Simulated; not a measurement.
# Rb4P4Ba2N4, PBE: a self-consistent calculation at fixed positions

Program: an electronic-structure code (development build), plane waves with its own PAW datasets. The cell is a stack of two films. It was generated, and needn't be a real material.

## Input

Lengths are in Å, energies in eV and positions fractional. Keys for the starting density, mixing and convergence are left out.

```yaml
crystal:
  lattice:
    - [4.23132, -0.023188, 0.053594]
    - [2.041564, -3.795513, 0.032569]
    - [0.277085, -0.041023, 23.884912]
  atoms:
    - { symbol: Rb, position: [0.35352, 0.468577, 0.044085] }
    - { symbol: Rb, position: [0.692072, 0.787876, 0.210924] }
    - { symbol: Rb, position: [0.031218, 0.139909, 0.382331] }
    - { symbol: Rb, position: [0.363294, 0.45367, 0.551007] }
    - { symbol: P, position: [0.040522, 0.147179, 0.127612] }
    - { symbol: P, position: [0.384102, 0.460744, 0.299675] }
    - { symbol: P, position: [0.686108, 0.79738, 0.470113] }
    - { symbol: P, position: [0.995317, 0.152912, 0.636305] }
    - { symbol: Ba, position: [0.229263, 0.611589, 0.870736] }
    - { symbol: Ba, position: [0.466358, 0.064251, 0.720368] }
    - { symbol: "N", position: [0.632749, 0.848955, 0.936312] }
    - { symbol: "N", position: [0.935901, 0.175958, 0.800837] }
    - { symbol: "N", position: [0.338032, 0.059574, 0.957403] }
    - { symbol: "N", position: [0.785747, 0.472284, 0.789148] }
kpoints:
  mp_grid: { grid: [5, 5, 1], shift: [0.0, 0.5, 0.0] }
magnetization:
  spin_polarized: false
scf:
  occupations: { method: fermi_dirac }
  lower_state_search: "off"
hamiltonian:
  pseudopotentials: { kind: paw }
  xc: pbe
basis:
  ecutwfc: 420
```

## Result

- Free energy: -29523.4906 eV per cell, -2108.8208 eV per atom (its zero depends on the PAW datasets)
- Energy extrapolated to zero smearing: -29523.1314 eV per cell
- Valence electrons: 96
- k-points at the start of the run: 13
- Spin: not polarised

Electrons near each atom are the smooth valence density's integral over a sphere (radii in Å: Rb 1.40, P 1.39, Ba 1.40, N 1.02). The spheres may overlap, only waves up to 11 Å⁻¹ are summed, and the values aren't ionic charges.

| Atom | Electrons |
|---|---|
| Rb 1 | 7.51 |
| Rb 2 | 7.52 |
| Rb 3 | 7.52 |
| Rb 4 | 7.53 |
| P 5 | 4.09 |
| P 6 | 4.03 |
| P 7 | 4.03 |
| P 8 | 4.25 |
| Ba 9 | 7.43 |
| Ba 10 | 7.48 |
| N 11 | 5.23 |
| N 12 | 5.54 |
| N 13 | 5.22 |
| N 14 | 5.54 |

Long-wave Fourier components of the smooth valence density, as its integral over the cell times exp(-iG·r), in electrons:

| h k l | d, Å | Re | Im |
|---|---|---|---|
| 0 0 1 | 23.879 | 6.58 | 9.85 |
| 0 0 2 | 11.940 | -2.67 | 6.92 |
| 0 0 3 | 7.960 | -3.42 | -0.19 |
| 0 0 4 | 5.970 | 2.35 | -1.04 |
| 0 0 5 | 4.776 | 5.21 | 6.03 |
| 0 0 6 | 3.980 | -4.49 | -6.54 |
| 0 1 0 | 3.784 | 0.39 | -5.04 |
| 0 1 1 | 3.740 | 4.49 | 5.42 |
| 0 1 -1 | 3.736 | -5.38 | 4.99 |
| 1 0 0 | 3.715 | -5.19 | -5.10 |
| 1 0 1 | 3.682 | -2.46 | -3.90 |
| 1 1 0 | 3.670 | -3.05 | -2.56 |
| 1 0 -1 | 3.660 | -5.46 | -1.62 |
| 1 1 1 | 3.640 | -3.22 | 1.34 |

This state isn't known to be the ground state.
